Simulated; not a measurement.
# CeC2, PBE: a self-consistent calculation at fixed positions

Program: an electronic-structure code (development build), plane waves with its own PAW datasets. The cell is a known structure type with other elements put in, then strained and with its atoms displaced. It was generated, and needn't be a real material.

## Input

Lengths are in Å, energies in eV and positions fractional. Keys for the starting density, mixing and convergence are left out.

```yaml
crystal:
  lattice:
    - [0.031798, 3.872557, -0.020764]
    - [3.92482, 0.031798, 0.048799]
    - [1.937549, 1.969521, -3.261003]
  atoms:
    - { symbol: Ce, position: [0.997896, 0.97442, 0.018546] }
    - { symbol: C, position: [0.395539, 0.399403, 0.214334] }
    - { symbol: C, position: [0.577258, 0.603874, 0.816305] }
kpoints:
  mp_grid: { grid: [5, 5, 6], shift: [0.0, 0.0, 0.5] }
magnetization:
  spin_polarized: false
scf:
  occupations: { method: fermi_dirac }
  lower_state_search: "off"
hamiltonian:
  pseudopotentials: { kind: paw }
  xc: pbe
basis:
  ecutwfc: 420
```

## Result

- Free energy: -7077.8619 eV per cell, -2359.2873 eV per atom (its zero depends on the PAW datasets)
- Energy extrapolated to zero smearing: -7077.7670 eV per cell
- Valence electrons: 20
- k-points at the start of the run: 75
- Spin: not polarised

Electrons near each atom are the smooth valence density's integral over a sphere (radii in Å: Ce 1.40, C 1.06). The spheres may overlap, only waves up to 11 Å⁻¹ are summed, and the values aren't ionic charges.

| Atom | Electrons |
|---|---|
| Ce 1 | 9.26 |
| C 2 | 4.15 |
| C 3 | 4.16 |

Long-wave Fourier components of the smooth valence density, as its integral over the cell times exp(-iG·r), in electrons:

| h k l | d, Å | Re | Im |
|---|---|---|---|
| 0 1 0 | 3.403 | 1.21 | 0.94 |
| 1 0 1 | 3.349 | 1.32 | -0.52 |
| 0 1 1 | 3.329 | 1.09 | 0.70 |
| 1 0 0 | 3.317 | 0.96 | -0.31 |
| 0 0 1 | 3.274 | 6.54 | -0.74 |
| 1 1 1 | 2.779 | 8.40 | 0.13 |
| 1 -1 0 | 2.733 | 8.09 | -0.14 |
| 1 1 0 | 2.129 | 2.91 | 0.41 |
| 1 -1 1 | 2.125 | 2.54 | -0.52 |
| 1 1 2 | 2.108 | 2.65 | -0.20 |
| 1 -1 -1 | 2.073 | 2.78 | 0.13 |
| 0 2 1 | 1.962 | 3.68 | 0.00 |
| 2 0 1 | 1.936 | 3.54 | 0.06 |
| 0 1 -1 | 1.928 | 1.87 | 0.41 |

This state isn't known to be the ground state.
